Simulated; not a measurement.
# O9P3KNiAs, r2SCAN: a self-consistent calculation at fixed positions

Program: an electronic-structure code (development build), plane waves with its own PAW datasets. The cell is a crystal's, with a point defect. It was generated, and needn't be a real material.

## Input

Lengths are in Å, energies in eV and positions fractional. Keys for the starting density, mixing and convergence are left out.

```yaml
crystal:
  lattice:
    - [5.186832, 3.006174, 2.51695]
    - [-5.260247, 3.117343, 2.536989]
    - [0.059568, -6.057614, 2.444372]
  atoms:
    - { symbol: O, position: [0.657191, 0.910599, 0.919576] }
    - { symbol: O, position: [0.933227, 0.653044, 0.89409] }
    - { symbol: O, position: [0.891079, 0.938279, 0.632726] }
    - { symbol: P, position: [0.447271, 0.002716, 0.898298] }
    - { symbol: P, position: [0.904325, 0.47363, 0.022861] }
    - { symbol: P, position: [0.036287, 0.906044, 0.48329] }
    - { symbol: O, position: [0.295501, 0.889657, 0.652331] }
    - { symbol: O, position: [0.62284, 0.280663, 0.884184] }
    - { symbol: O, position: [0.866453, 0.619712, 0.281704] }
    - { symbol: K, position: [0.487923, 0.470022, 0.49375] }
    - { symbol: O, position: [0.373755, 0.098851, 0.072587] }
    - { symbol: O, position: [0.062278, 0.371586, 0.088551] }
    - { symbol: O, position: [0.075942, 0.047789, 0.384212] }
    - { symbol: Ni, position: [0.034958, 0.022615, 0.014453] }
    - { symbol: As, position: [0.334695, 0.673941, 0.018292] }
kpoints:
  mp_grid: { grid: [3, 3, 3], shift: [0.0, 0.0, 0.5] }
magnetization:
  spin_polarized: false
scf:
  occupations: { method: fermi_dirac, width: 0.1483 }
  lower_state_search: "off"
hamiltonian:
  pseudopotentials: { kind: paw }
  xc: r2scan
basis:
  ecutwfc: 500
```

## Result

- Free energy: -19643.5741 eV per cell, -1309.5716 eV per atom (its zero depends on the PAW datasets)
- Energy extrapolated to zero smearing: -19643.2944 eV per cell
- Valence electrons: 111
- k-points at the start of the run: 14
- Spin: not polarised

Electrons near each atom are the smooth valence density's integral over a sphere (radii in Å: O 0.95, P 1.39, K 1.40, Ni 1.38, As 1.40). The spheres may overlap, only waves up to 11 Å⁻¹ are summed, and the values aren't ionic charges.

| Atom | Electrons |
|---|---|
| O 1 | 5.73 |
| O 2 | 5.71 |
| O 3 | 5.83 |
| P 4 | 9.44 |
| P 5 | 8.19 |
| P 6 | 9.23 |
| O 7 | 6.06 |
| O 8 | 5.76 |
| O 9 | 5.76 |
| K 10 | 7.78 |
| O 11 | 6.05 |
| O 12 | 6.01 |
| O 13 | 6.16 |
| Ni 14 | 17.22 |
| As 15 | 13.66 |

Long-wave Fourier components of the smooth valence density, as its integral over the cell times exp(-iG·r), in electrons:

| h k l | d, Å | Re | Im |
|---|---|---|---|
| 0 1 0 | 5.833 | 17.9 | 12.0 |
| 1 0 0 | 5.772 | 15.6 | -10.8 |
| 0 0 1 | 5.741 | 35.6 | 1.98 |
| 0 1 -1 | 5.302 | 11.1 | -8.07 |
| 1 -1 0 | 5.223 | 11.8 | -8.54 |
| 1 0 -1 | 5.206 | 11.8 | 2.67 |
| 1 1 -1 | 3.926 | 5.15 | -8.98 |
| 1 -1 1 | 3.884 | -12.2 | 1.89 |
| 1 -1 -1 | 3.843 | -12.9 | 14.7 |
| 1 1 0 | 3.489 | 17.5 | -5.04 |
| 1 0 1 | 3.454 | 0.60 | -14.6 |
| 0 1 1 | 3.452 | 1.93 | 8.00 |
| 0 2 -1 | 3.169 | 10.8 | -12.3 |
| 1 -2 0 | 3.130 | 24.3 | 2.73 |

This state isn't known to be the ground state.
